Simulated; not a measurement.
# Cu4Fe4Se8, r2SCAN: a self-consistent calculation at fixed positions

Program: an electronic-structure code (development build), plane waves with its own PAW datasets. The cell is a crystal's, with a point defect. It was generated, and needn't be a real material.

## Input

Lengths are in Å, energies in eV and positions fractional. Keys for the starting density, mixing and convergence are left out.

```yaml
crystal:
  lattice:
    - [5.409767, -0.075318, -0.074464]
    - [-0.075318, 5.23281, 0.152289]
    - [-0.148779, 0.304276, 10.73136]
  atoms:
    - { symbol: Cu, position: [0.983269, 0.993739, 0.005179] }
    - { symbol: Cu, position: [0.99993, 0.999862, 0.506254] }
    - { symbol: Cu, position: [0.994165, 0.986062, 0.255793] }
    - { symbol: Cu, position: [0.99259, 0.000164, 0.747382] }
    - { symbol: Fe, position: [0.001355, 0.487855, 0.000427] }
    - { symbol: Fe, position: [0.517425, 0.996339, 0.007007] }
    - { symbol: Se, position: [0.992327, 0.487957, 0.500632] }
    - { symbol: Fe, position: [0.495778, 0.994782, 0.496354] }
    - { symbol: Se, position: [0.242702, 0.268934, 0.122672] }
    - { symbol: Se, position: [0.277089, 0.759195, 0.875863] }
    - { symbol: Se, position: [0.747247, 0.741995, 0.128238] }
    - { symbol: Se, position: [0.742561, 0.248837, 0.87189] }
    - { symbol: Se, position: [0.241301, 0.745935, 0.369815] }
    - { symbol: Se, position: [0.265091, 0.254101, 0.624532] }
    - { symbol: Fe, position: [0.747564, 0.272537, 0.377297] }
    - { symbol: Se, position: [0.739899, 0.75198, 0.626331] }
kpoints:
  mp_grid: { grid: [4, 4, 2], shift: [0.5, 0.0, 0.5] }
magnetization:
  spin_polarized: false
scf:
  occupations: { method: fermi_dirac }
  lower_state_search: "off"
hamiltonian:
  pseudopotentials: { kind: paw }
  xc: r2scan
basis:
  ecutwfc: 500
```

## Result

- Free energy: -88286.2716 eV per cell, -5517.8920 eV per atom (its zero depends on the PAW datasets)
- Energy extrapolated to zero smearing: -88285.9976 eV per cell
- Valence electrons: 268
- k-points at the start of the run: 16
- Spin: not polarised

Electrons near each atom are the smooth valence density's integral over a sphere (radii in Å: Cu 1.40, Fe 1.40, Se 1.40). The spheres may overlap, only waves up to 11 Å⁻¹ are summed, and the values aren't ionic charges.

| Atom | Electrons |
|---|---|
| Cu 1 | 19.12 |
| Cu 2 | 19.14 |
| Cu 3 | 18.96 |
| Cu 4 | 18.88 |
| Fe 5 | 16.06 |
| Fe 6 | 16.06 |
| Se 7 | 15.52 |
| Fe 8 | 15.90 |
| Se 9 | 15.30 |
| Se 10 | 15.19 |
| Se 11 | 15.39 |
| Se 12 | 15.30 |
| Se 13 | 15.37 |
| Se 14 | 15.29 |
| Fe 15 | 15.71 |
| Se 16 | 15.34 |

Long-wave Fourier components of the smooth valence density, as the integral over the cell of the density times exp(-iG·r), in electrons:

| h k l | d, Å | Re | Im |
|---|---|---|---|
| 0 0 1 | 10.715 | -0.86 | -0.96 |
| 1 0 0 | 5.407 | 64.5 | 5.56 |
| 0 0 2 | 5.358 | 55.2 | -2.25 |
| 0 1 0 | 5.225 | 65.2 | 0.76 |
| 1 0 -1 | 4.879 | -0.67 | 4.96 |
| 0 1 1 | 4.805 | 1.68 | 4.01 |
| 1 0 1 | 4.777 | -1.52 | -1.57 |
| 0 1 -1 | 4.595 | -3.03 | -1.72 |
| 1 0 -2 | 3.857 | -0.24 | 3.28 |
| 0 1 2 | 3.852 | 0.90 | -4.78 |
| 1 -1 0 | 3.809 | 12.7 | 4.71 |
| 1 0 2 | 3.756 | -1.05 | -0.31 |
| 1 1 0 | 3.707 | 13.1 | 1.17 |
| 1 -1 -1 | 3.659 | 1.39 | 5.46 |

This state isn't known to be the ground state. Spin polarisation was switched off, and a magnetic state may lie much lower.
